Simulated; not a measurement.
# Cr2O4H2, a composed functional: a self-consistent calculation at fixed positions

Program: an electronic-structure code (development build), plane waves with its own PAW datasets. The cell is a slab in vacuum. It was generated, and needn't be a real material.

## Input

Lengths are in Å, energies in eV and positions fractional. Keys for the starting density, mixing and convergence are left out.

```yaml
crystal:
  lattice:
    - [4.163825, 0.0, 0.0]
    - [-0.042184, 2.843738, 0.0]
    - [0.0, 0.0, 20.82909045]
  atoms:
    - { symbol: Cr, position: [0.255221, 0.05244, 0.44013237], spin: 3.0 }
    - { symbol: Cr, position: [0.729092, 0.636074, 0.56533825], spin: 3.0 }
    - { symbol: O, position: [0.496089, 0.081847, 0.52931204] }
    - { symbol: O, position: [0.476373, 0.492726, 0.40808311] }
    - { symbol: O, position: [0.005869, 0.10651, 0.59191689] }
    - { symbol: O, position: [0.975339, 0.52545, 0.47242214] }
    - { symbol: H, position: [0.201277, 0.110401, 0.55492325] }
    - { symbol: H, position: [0.770634, 0.523956, 0.43787043] }
kpoints:
  mp_grid: { grid: [4, 6, 1], shift: [0.0, 0.0, 0.0] }
magnetization:
  spin_polarized: true
scf:
  occupations: { method: cold, width: 0.013 }
hamiltonian:
  pseudopotentials: { kind: paw }
  xc: { exchange: r2scan, correlation: pbe }
efield:
  axis: 3
  dipole_correction: true
basis:
  ecutwfc: 500
```

## Result

- Free energy: -9072.0793 eV per cell, -1134.0099 eV per atom (its zero depends on the PAW datasets)
- Energy extrapolated to zero smearing: -9072.0793 eV per cell
- Valence electrons: 54
- k-points at the start of the run: 14
- Spin: collinear
- Total spin moment of the cell: about 6.0 μB

Electrons near each atom are the smooth valence density's integral over a sphere (radii in Å: Cr 1.40, O 0.95, H 0.66). The spheres may overlap, only waves up to 11 Å⁻¹ are summed, and the values aren't ionic charges. The spin moments are the program's own, from other spheres that don't overlap.

| Atom | Electrons | Spin moment, μB |
|---|---|---|
| Cr 1 | 14.52 | 2.11 |
| Cr 2 | 14.27 | 2.27 |
| O 3 | 5.89 | 0.01 |
| O 4 | 5.89 | 0.01 |
| O 5 | 5.89 | 0.01 |
| O 6 | 5.90 | -0.01 |
| H 7 | 0.85 | 0.01 |
| H 8 | 0.84 | 0.01 |

Long-wave Fourier components of the smooth valence density, as its integral over the cell times exp(-iG·r), in electrons:

| h k l | d, Å | Re | Im |
|---|---|---|---|
| 0 0 1 | 20.829 | -49.1 | 0.45 |
| 0 0 2 | 10.415 | 36.0 | -0.70 |
| 0 0 3 | 6.943 | -18.5 | 0.62 |
| 0 0 4 | 5.207 | 1.06 | -0.19 |
| 0 0 5 | 4.166 | 12.3 | -0.49 |
| 1 0 0 | 4.163 | -1.49 | -0.39 |
| 1 0 1 | 4.083 | -6.52 | 4.02 |
| 1 0 -1 | 4.083 | 9.25 | -3.28 |
| 1 0 2 | 3.866 | 13.2 | -5.68 |
| 1 0 -2 | 3.866 | -15.2 | 5.02 |
| 1 0 3 | 3.571 | -17.3 | 4.32 |
| 1 0 -3 | 3.571 | 18.3 | -3.72 |
| 0 0 6 | 3.471 | -19.5 | 1.24 |
| 1 0 4 | 3.252 | 18.3 | -0.22 |

This state isn't known to be the ground state.
